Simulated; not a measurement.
# Gd2Ti2O6, r2SCAN: a self-consistent calculation at fixed positions

Program: an electronic-structure code (development build), plane waves with its own PAW datasets. The cell is a known structure type with other elements put in, at an estimated volume. It was generated, and needn't be a real material.

## Input

Lengths are in Å, energies in eV and positions fractional. Keys for the starting density, mixing and convergence are left out.

```yaml
crystal:
  lattice:
    - [2.423905, -1.78706, -4.453336]
    - [0.0, 3.011459, -4.453336]
    - [3.537777, 1.78706, 4.453336]
  atoms:
    - { symbol: Gd, position: [0.342, 0.342, 0.026] }
    - { symbol: Gd, position: [0.658, 0.658, 0.974] }
    - { symbol: Ti, position: [0.156, 0.156, 0.468] }
    - { symbol: Ti, position: [0.844, 0.844, 0.532] }
    - { symbol: O, position: [0.54, 0.97, 0.77] }
    - { symbol: O, position: [0.26, 0.54, 0.77] }
    - { symbol: O, position: [0.97, 0.26, 0.77] }
    - { symbol: O, position: [0.46, 0.03, 0.23] }
    - { symbol: O, position: [0.74, 0.46, 0.23] }
    - { symbol: O, position: [0.03, 0.74, 0.23] }
kpoints:
  mp_grid: { grid: [4, 4, 4], shift: [0.0, 0.0, 0.5] }
magnetization:
  spin_polarized: false
scf:
  occupations: { method: fermi_dirac }
  lower_state_search: standard
hamiltonian:
  pseudopotentials: { kind: paw }
  xc: r2scan
basis:
  ecutwfc: 500
```

## Result

- Free energy: -27107.4987 eV per cell, -2710.7499 eV per atom (its zero depends on the PAW datasets)
- Energy extrapolated to zero smearing: -27107.3630 eV per cell
- Valence electrons: 96
- k-points at the start of the run: 12
- Spin: not polarised

Electrons near each atom are the smooth valence density's integral over a sphere (radii in Å: Gd 1.40, Ti 1.40, O 0.95). The spheres may overlap, only waves up to 11 Å⁻¹ are summed, and the values aren't ionic charges.

| Atom | Electrons |
|---|---|
| Gd 1 | 16.75 |
| Gd 2 | 16.75 |
| Ti 3 | 10.76 |
| Ti 4 | 10.76 |
| O 5 | 5.80 |
| O 6 | 5.80 |
| O 7 | 5.80 |
| O 8 | 5.80 |
| O 9 | 5.80 |
| O 10 | 5.80 |

Long-wave Fourier components of the smooth valence density, as its integral over the cell times exp(-iG·r), in electrons:

| h k l | d, Å | Re | Im |
|---|---|---|---|
| 0 0 1 | 5.090 | 13.8 | 0.00 |
| 1 1 -1 | 4.453 | -5.28 | 0.00 |
| 0 1 0 | 4.453 | -5.28 | 0.00 |
| 1 0 0 | 4.453 | -5.28 | 0.00 |
| 1 1 0 | 3.975 | -22.8 | 0.00 |
| 1 0 -1 | 3.975 | -22.8 | 0.00 |
| 0 1 -1 | 3.975 | -22.8 | 0.00 |
| 0 1 1 | 2.952 | -19.1 | 0.00 |
| 1 0 1 | 2.952 | -19.1 | 0.00 |
| 1 1 -2 | 2.952 | -19.1 | 0.00 |
| 2 1 -1 | 2.688 | 21.0 | 0.00 |
| 1 2 -1 | 2.688 | 21.0 | 0.00 |
| 1 -1 0 | 2.688 | 21.0 | 0.00 |
| 1 1 1 | 2.554 | -2.79 | 0.00 |

This state isn't known to be the ground state.
